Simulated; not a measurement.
# K2Si2O8, a composed functional: a self-consistent calculation at fixed positions

Program: an electronic-structure code (development build), plane waves with its own PAW datasets. The cell is a known structure type with other elements put in, then strained and with its atoms displaced. It was generated, and needn't be a real material.

## Input

Lengths are in Å, energies in eV and positions fractional. Keys for the starting density, mixing and convergence are left out.

```yaml
crystal:
  lattice:
    - [-3.522827, 3.553176, 3.442562]
    - [3.271035, -3.463669, 3.066389]
    - [3.706594, 3.647435, -3.343909]
  atoms:
    - { symbol: K, position: [0.882049, 0.133042, 0.754221] }
    - { symbol: K, position: [0.122772, 0.882585, 0.245586] }
    - { symbol: Si, position: [0.377952, 0.625133, 0.759403] }
    - { symbol: Si, position: [0.615674, 0.373124, 0.252275] }
    - { symbol: O, position: [0.259803, 0.181737, 0.067219] }
    - { symbol: O, position: [0.187056, 0.626236, 0.935415] }
    - { symbol: O, position: [0.635485, 0.192265, 0.435035] }
    - { symbol: O, position: [0.20616, 0.271602, 0.573447] }
    - { symbol: O, position: [0.739943, 0.80462, 0.939192] }
    - { symbol: O, position: [0.817219, 0.741925, 0.438332] }
    - { symbol: O, position: [0.360961, 0.786874, 0.55825] }
    - { symbol: O, position: [0.803172, 0.380384, 0.077769] }
kpoints:
  mp_grid: { grid: [4, 4, 4], shift: [0.5, 0.0, 0.0] }
magnetization:
  spin_polarized: false
scf:
  occupations: { method: fermi_dirac }
  lower_state_search: "off"
hamiltonian:
  pseudopotentials: { kind: paw }
  xc: { exchange: r2scan, correlation: pbe }
basis:
  ecutwfc: 500
```

## Result

- Free energy: -8899.1156 eV per cell, -741.5930 eV per atom (its zero depends on the PAW datasets)
- Energy extrapolated to zero smearing: -8898.8441 eV per cell
- Valence electrons: 74
- k-points at the start of the run: 32
- Spin: not polarised

Electrons near each atom are the smooth valence density's integral over a sphere (radii in Å: K 1.40, Si 1.40, O 0.95). The spheres may overlap, only waves up to 11 Å⁻¹ are summed, and the values aren't ionic charges.

| Atom | Electrons |
|---|---|
| K 1 | 8.18 |
| K 2 | 8.24 |
| Si 3 | 5.53 |
| Si 4 | 5.46 |
| O 5 | 5.56 |
| O 6 | 5.51 |
| O 7 | 5.54 |
| O 8 | 5.65 |
| O 9 | 5.53 |
| O 10 | 5.58 |
| O 11 | 5.52 |
| O 12 | 5.50 |

Long-wave Fourier components of the smooth valence density, as its integral over the cell times exp(-iG·r), in electrons:

| h k l | d, Å | Re | Im |
|---|---|---|---|
| 0 0 1 | 5.138 | 0.23 | -0.46 |
| 1 0 -1 | 4.945 | 5.49 | -0.06 |
| 1 0 0 | 4.894 | 6.91 | -0.49 |
| 1 -1 0 | 4.870 | 0.39 | -0.67 |
| 0 1 -1 | 4.747 | -5.26 | 1.11 |
| 0 1 0 | 4.568 | 5.32 | 0.06 |
| 1 -1 1 | 3.595 | -20.6 | -0.39 |
| 1 -1 -1 | 3.477 | 20.8 | -1.07 |
| 1 1 -1 | 3.246 | -0.35 | -1.08 |
| 1 0 -2 | 2.939 | 4.66 | -0.07 |
| 0 1 -2 | 2.929 | 4.74 | 1.23 |
| 1 0 1 | 2.906 | 5.31 | 0.27 |
| 2 -1 0 | 2.888 | 4.78 | -0.87 |
| 2 -1 -1 | 2.866 | -4.67 | 1.54 |

This state isn't known to be the ground state.
